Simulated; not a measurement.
# OsF6H, a composed functional: a self-consistent calculation at fixed positions

Program: an electronic-structure code (development build), plane waves with its own PAW datasets. The cell is a known structure type with other elements put in, at an estimated volume. It was generated, and needn't be a real material.

## Input

Lengths are in Å, energies in eV and positions fractional. Keys for the starting density, mixing and convergence are left out.

```yaml
crystal:
  lattice:
    - [4.50359, 0.0, 0.0]
    - [-0.56289, 4.468272, 0.0]
    - [-0.56289, -0.638245, 4.42246]
  atoms:
    - { symbol: Os, position: [0.0, 0.0, 0.0] }
    - { symbol: F, position: [0.717, 0.789, 0.103] }
    - { symbol: F, position: [0.103, 0.717, 0.789] }
    - { symbol: F, position: [0.789, 0.103, 0.717] }
    - { symbol: F, position: [0.283, 0.211, 0.897] }
    - { symbol: F, position: [0.897, 0.283, 0.211] }
    - { symbol: F, position: [0.211, 0.897, 0.283] }
    - { symbol: H, position: [0.5, 0.5, 0.5] }
kpoints:
  mp_grid: { grid: [2, 2, 2], shift: [0, 0, 0] }
magnetization:
  spin_polarized: false
scf:
  occupations: { method: fermi_dirac }
hamiltonian:
  pseudopotentials: { kind: paw }
  xc: { exchange: pbesol, correlation: pbesol, exx: { coeff: 0.445 } }
basis:
  ecutwfc: 420
```

## Result

The hybrid ran on the mesh above. Its free energy and density were then corrected to a 4×4×4 mesh, by adding the change that a PBEsol run showed between the two meshes.

- Free energy: -16141.4078 eV per cell, -2017.6760 eV per atom (its zero depends on the PAW datasets)
- Valence electrons: 59
- k-points at the start of the run: 4
- Spin: not polarised

Electrons near each atom are the smooth valence density's integral over a sphere (radii in Å: Os 1.40, F 0.96, H 0.66). The spheres may overlap, only waves up to 11 Å⁻¹ are summed, and the values aren't ionic charges.

| Atom | Electrons |
|---|---|
| Os 1 | 20.50 |
| F 2 | 7.04 |
| F 3 | 7.04 |
| F 4 | 7.04 |
| F 5 | 7.04 |
| F 6 | 7.04 |
| F 7 | 7.04 |
| H 8 | 0.40 |

Long-wave Fourier components of the smooth valence density, as its integral over the cell times exp(-iG·r), in electrons:

| h k l | d, Å | Re | Im |
|---|---|---|---|
| 0 1 0 | 4.423 | 21.2 | 0.00 |
| 1 0 0 | 4.423 | 21.2 | 0.00 |
| 0 0 1 | 4.423 | 21.2 | 0.00 |
| 0 1 -1 | 3.378 | 7.49 | 0.00 |
| 1 0 -1 | 3.378 | 7.49 | 0.00 |
| 1 -1 0 | 3.378 | 7.49 | 0.00 |
| 1 1 0 | 2.925 | 11.1 | 0.00 |
| 0 1 1 | 2.925 | 11.1 | 0.00 |
| 1 0 1 | 2.925 | 11.1 | 0.00 |
| 1 1 -1 | 2.684 | 13.7 | 0.00 |
| 1 -1 1 | 2.684 | 13.7 | 0.00 |
| 1 -1 -1 | 2.684 | 13.7 | 0.00 |
| 1 1 1 | 2.252 | -15.2 | 0.00 |
| 0 2 0 | 2.211 | -7.22 | 0.00 |

A later search on this cell and these settings reached a state 50 meV per atom lower, so the state above isn't the ground state.
